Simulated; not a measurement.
# W2CrCl4, PBE: a self-consistent calculation at fixed positions

Program: an electronic-structure code (development build), plane waves with its own PAW datasets. The cell is a known structure type with other elements put in, at an estimated volume. It was generated, and needn't be a real material.

## Input

Lengths are in Å, energies in eV and positions fractional. Keys for the starting density, mixing and convergence are left out.

```yaml
crystal:
  lattice:
    - [0.0, 4.68930425, 0.0]
    - [4.68930425, 0.0, 0.0]
    - [2.34465263, 2.34465263, -7.19035803]
  atoms:
    - { symbol: W, position: [0.362, 0.362, 0.276], spin: 1, spin_axis: [0.29611, 0.29611, -0.90809] }
    - { symbol: W, position: [0.638, 0.638, 0.724], spin: -1, spin_axis: [0.29611, 0.29611, -0.90809] }
    - { symbol: Cr, position: [0.0, 0.0, 0.0], spin: 3, spin_axis: [0.29611, 0.29611, -0.90809] }
    - { symbol: Cl, position: [0.6544, 0.1544, 0.6912] }
    - { symbol: Cl, position: [0.1544, 0.6544, 0.6912] }
    - { symbol: Cl, position: [0.3456, 0.8456, 0.3088] }
    - { symbol: Cl, position: [0.8456, 0.3456, 0.3088] }
kpoints:
  mp_grid: { grid: [4, 4, 3], shift: [0.5, 0.5, 0.5] }
magnetization:
  noncollinear: true
  spin_orbit: false
scf:
  occupations: { method: fermi_dirac }
hamiltonian:
  pseudopotentials: { kind: paw }
  xc: pbe
basis:
  ecutwfc: 420
```

## Result

- Free energy: -28458.7659 eV per cell, -4065.5380 eV per atom (its zero depends on the PAW datasets)
- Energy extrapolated to zero smearing: -28458.6591 eV per cell
- Valence electrons: 70
- k-points at the start of the run: 16
- Spin: spinor wavefunctions
- Total spin moment of the cell: about (0.2, 0.2, -0.7) μB

Electrons near each atom are the smooth valence density's integral over a sphere (radii in Å: W 1.40, Cr 1.40, Cl 1.28). The spheres may overlap, only waves up to 11 Å⁻¹ are summed, and the values aren't ionic charges. The spin moments are the program's own, under a smooth weight round each atom that overlaps its neighbours', so an atom can show some of a neighbour's spin and they needn't add up to the total.

| Atom | Electrons | Spin moment (x, y, z), μB |
|---|---|---|
| W 1 | 12.39 | -0.34, -0.34, 1.06 |
| W 2 | 12.39 | -0.36, -0.36, 1.09 |
| Cr 3 | 12.62 | 1.15, 1.15, -3.52 |
| Cl 4 | 6.40 | -0.03, -0.03, 0.09 |
| Cl 5 | 6.40 | -0.03, -0.03, 0.09 |
| Cl 6 | 6.40 | -0.03, -0.03, 0.09 |
| Cl 7 | 6.40 | -0.03, -0.03, 0.09 |

Long-wave Fourier components of the smooth valence density, as its integral over the cell times exp(-iG·r), in electrons:

| h k l | d, Å | Re | Im |
|---|---|---|---|
| 0 0 1 | 7.190 | -0.04 | 0.00 |
| 0 1 0 | 4.458 | -1.88 | 0.00 |
| 1 0 0 | 4.458 | -1.88 | 0.00 |
| 0 1 1 | 4.458 | -1.88 | 0.00 |
| 1 0 1 | 4.458 | -1.88 | 0.00 |
| 0 0 2 | 3.595 | -18.5 | 0.00 |
| 0 1 2 | 3.352 | 23.9 | 0.00 |
| 0 1 -1 | 3.352 | 23.9 | 0.00 |
| 1 0 -1 | 3.352 | 23.9 | 0.00 |
| 1 0 2 | 3.352 | 23.9 | 0.00 |
| 1 1 1 | 3.316 | 10.5 | 0.00 |
| 1 -1 0 | 3.316 | 10.5 | 0.00 |
| 1 1 0 | 3.011 | 12.1 | 0.00 |
| 1 1 2 | 3.011 | 12.1 | 0.00 |

A later search on this cell and these settings reached a state 1.3 meV per atom lower, so the state above isn't the ground state.
